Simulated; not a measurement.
# MoRh3, a composed functional: a self-consistent calculation at fixed positions

Program: an electronic-structure code (development build), plane waves with its own PAW datasets. The cell is a known structure type with other elements put in, at an estimated volume. It was generated, and needn't be a real material.

## Input

Lengths are in Å, energies in eV and positions fractional. Keys for the starting density, mixing and convergence are left out.

```yaml
crystal:
  lattice:
    - [3.639688, 0.0, 0.0]
    - [0.0, 3.639688, 0.0]
    - [0.0, 0.0, 3.639688]
  atoms:
    - { symbol: Mo, position: [0.0, 0.0, 0.0] }
    - { symbol: Rh, position: [0.0, 0.5, 0.5] }
    - { symbol: Rh, position: [0.5, 0.0, 0.5] }
    - { symbol: Rh, position: [0.5, 0.5, 0.0] }
kpoints:
  mp_grid: { grid: [3, 3, 3], shift: [0, 0, 0] }
magnetization:
  spin_polarized: false
scf:
  occupations: { method: fermi_dirac, width: 0.0462 }
hamiltonian:
  pseudopotentials: { kind: paw }
  xc: { exchange: pbe, correlation: pbe, exx: { coeff: 0.062 } }
basis:
  ecutwfc: 420
```

## Result

The hybrid ran on the mesh above. Its free energy and density were then corrected to a 5×5×5 mesh, by adding the change that a PBE run showed between the two meshes.

- Free energy: -24165.1951 eV per cell, -6041.2988 eV per atom (its zero depends on the PAW datasets)
- Valence electrons: 65
- k-points at the start of the run: 4
- Spin: not polarised

Electrons near each atom are the smooth valence density's integral over a sphere (radii in Å: Mo 1.40, Rh 1.40). The spheres may overlap, only waves up to 11 Å⁻¹ are summed, and the values aren't ionic charges.

| Atom | Electrons |
|---|---|
| Mo 1 | 13.29 |
| Rh 2 | 17.07 |
| Rh 3 | 17.07 |
| Rh 4 | 17.07 |

Long-wave Fourier components of the smooth valence density, as its integral over the cell times exp(-iG·r), in electrons:

| h k l | d, Å | Re | Im |
|---|---|---|---|
| 0 0 1 | 3.640 | -3.15 | 0.00 |
| 0 1 0 | 3.640 | -3.15 | 0.00 |
| 1 0 0 | 3.640 | -3.15 | 0.00 |
| 0 1 1 | 2.574 | -2.83 | 0.00 |
| 0 1 -1 | 2.574 | -2.83 | 0.00 |
| 1 0 1 | 2.574 | -2.83 | 0.00 |
| 1 0 -1 | 2.574 | -2.83 | 0.00 |
| 1 1 0 | 2.574 | -2.83 | 0.00 |
| 1 -1 0 | 2.574 | -2.83 | 0.00 |
| 1 1 1 | 2.101 | 26.1 | 0.00 |
| 1 1 -1 | 2.101 | 26.1 | 0.00 |
| 1 -1 1 | 2.101 | 26.1 | 0.00 |
| 1 -1 -1 | 2.101 | 26.1 | 0.00 |
| 0 0 2 | 1.820 | 20.5 | 0.00 |

This state isn't known to be the ground state.
